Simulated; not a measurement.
# Eu2Cd4, PBE: a self-consistent calculation at fixed positions

Program: an electronic-structure code (development build), plane waves with its own PAW datasets. The cell is a known structure type with other elements put in, at an estimated volume. It was generated, and needn't be a real material.

## Input

Lengths are in Å, energies in eV and positions fractional. Keys for the starting density, mixing and convergence are left out.

```yaml
crystal:
  lattice:
    - [5.12171731, 8.87107239, 0.0]
    - [-2.56085865, 4.43553619, 0.0]
    - [0.0, 0.0, 3.55711969]
  atoms:
    - { symbol: Eu, position: [0.0, 0.0, 0.0] }
    - { symbol: Eu, position: [0.5, 0.0, 0.0] }
    - { symbol: Cd, position: [0.16665, 0.3334, 0.43] }
    - { symbol: Cd, position: [0.66665, 0.3334, 0.43] }
    - { symbol: Cd, position: [0.33335, 0.6666, 0.57] }
    - { symbol: Cd, position: [0.83335, 0.6666, 0.57] }
kpoints:
  mp_grid: { grid: [2, 4, 5], shift: [0.0, 0.0, 0.0] }
magnetization:
  spin_polarized: true
scf:
  occupations: { method: gaussian, width: 0.0134 }
hamiltonian:
  pseudopotentials: { kind: paw }
  xc: pbe
basis:
  ecutwfc: 420
```

## Result

- Free energy: -50552.5809 eV per cell, -8425.4302 eV per atom (its zero depends on the PAW datasets)
- Energy extrapolated to zero smearing: -50552.5807 eV per cell
- Valence electrons: 114
- k-points at the start of the run: 22
- Spin: collinear
- Total spin moment of the cell: about 14.3 μB

Electrons near each atom are the smooth valence density's integral over a sphere (radii in Å: Eu 1.40, Cd 1.40). The spheres may overlap, only waves up to 11 Å⁻¹ are summed, and the values aren't ionic charges. The spin moments are the program's own, from other spheres that don't overlap.

| Atom | Electrons | Spin moment, μB |
|---|---|---|
| Eu 1 | 14.80 | 6.88 |
| Eu 2 | 14.80 | 6.88 |
| Cd 3 | 18.75 | 0.00 |
| Cd 4 | 18.75 | 0.00 |
| Cd 5 | 18.75 | 0.00 |
| Cd 6 | 18.75 | 0.00 |

Long-wave Fourier components of the smooth valence density, as its integral over the cell times exp(-iG·r), in electrons:

| h k l | d, Å | Re | Im |
|---|---|---|---|
| 2 0 0 | 4.436 | -7.57 | 0.00 |
| 0 1 0 | 4.436 | -7.61 | 0.00 |
| 2 1 0 | 4.436 | -7.57 | 0.00 |
| 0 0 1 | 3.557 | -31.9 | 0.00 |
| 2 0 1 | 2.775 | 22.3 | 0.00 |
| 2 0 -1 | 2.775 | 59.8 | 0.00 |
| 0 1 1 | 2.775 | 22.3 | 0.00 |
| 0 1 -1 | 2.775 | 59.8 | 0.00 |
| 2 1 1 | 2.775 | 59.8 | 0.00 |
| 2 1 -1 | 2.775 | 22.3 | 0.00 |
| 2 -1 0 | 2.561 | 64.1 | 0.00 |
| 4 1 0 | 2.561 | 64.1 | 0.00 |
| 2 2 0 | 2.561 | 64.1 | 0.00 |
| 4 0 0 | 2.218 | -6.59 | 0.00 |

This state isn't known to be the ground state.
